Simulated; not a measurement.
# C2SOH6, BLYP: a self-consistent calculation at fixed positions

Program: an electronic-structure code (development build), plane waves with its own PAW datasets. The system is an isolated atom, molecule or cluster in a periodic box.

## Input

Lengths are in Å, energies in eV and positions fractional. Keys for the starting density, mixing and convergence are left out.

```yaml
crystal:
  lattice:
    - [12.892515, 0.0, 0.0]
    - [0.0, 12.777874, 0.0]
    - [0.0, 0.0, 11.790287]
  atoms:
    - { symbol: C, position: [0.394822051, 0.442614954, 0.550911315] }
    - { symbol: S, position: [0.532712511, 0.453466148, 0.588401212] }
    - { symbol: C, position: [0.547823194, 0.58131573, 0.526826054] }
    - { symbol: O, position: [0.6443258, 0.591966551, 0.46463152] }
    - { symbol: H, position: [0.378209632, 0.467502116, 0.475251912] }
    - { symbol: H, position: [0.376474262, 0.358865249, 0.553917305] }
    - { symbol: H, position: [0.3556742, 0.481289456, 0.611075178] }
    - { symbol: H, position: [0.485583555, 0.597255747, 0.460162307] }
    - { symbol: H, position: [0.549549113, 0.641134751, 0.585741646] }
    - { symbol: H, position: [0.640274869, 0.560045854, 0.388924822] }
kpoints:
  mp_grid: { grid: [1, 1, 1], shift: [0.0, 0.0, 0.0] }
magnetization:
  spin_polarized: false
scf:
  occupations: { method: fermi_dirac }
  lower_state_search: "off"
hamiltonian:
  pseudopotentials: { kind: paw }
  xc: blyp
basis:
  ecutwfc: 420
```

## Result

- Free energy: -2074.3398 eV per cell, -207.4340 eV per atom (its zero depends on the PAW datasets)
- Energy extrapolated to zero smearing: -2074.3398 eV per cell
- Valence electrons: 26
- k-points at the start of the run: 1
- Spin: not polarised

Electrons near each atom are the smooth valence density's integral over a sphere (radii in Å: C 1.06, S 1.32, O 0.95, H 0.66). The spheres may overlap, only waves up to 11 Å⁻¹ are summed, and the values aren't ionic charges.

| Atom | Electrons |
|---|---|
| C 1 | 4.71 |
| S 2 | 5.66 |
| C 3 | 4.61 |
| O 4 | 5.91 |
| H 5 | 1.05 |
| H 6 | 0.87 |
| H 7 | 1.00 |
| H 8 | 0.83 |
| H 9 | 0.96 |
| H 10 | 1.01 |

Long-wave Fourier components of the smooth valence density, as its integral over the cell times exp(-iG·r), in electrons:

| h k l | d, Å | Re | Im |
|---|---|---|---|
| 1 0 0 | 12.893 | -20.5 | 3.59 |
| 0 1 0 | 12.778 | -22.2 | 2.68 |
| 0 0 1 | 11.790 | -23.2 | 4.08 |
| 1 1 0 | 9.076 | 12.8 | -4.54 |
| 1 -1 0 | 9.076 | 22.3 | -1.00 |
| 1 0 1 | 8.701 | 19.9 | -7.29 |
| 1 0 -1 | 8.701 | 16.4 | 0.61 |
| 0 1 1 | 8.665 | 21.7 | -6.42 |
| 0 1 -1 | 8.665 | 17.9 | 0.90 |
| 1 1 1 | 7.192 | -14.0 | 8.20 |
| 1 1 -1 | 7.192 | -8.22 | 0.71 |
| 1 -1 1 | 7.192 | -20.1 | 3.99 |
| 1 -1 -1 | 7.192 | -19.8 | -2.58 |
| 2 0 0 | 6.446 | 8.21 | -4.63 |

This state isn't known to be the ground state.
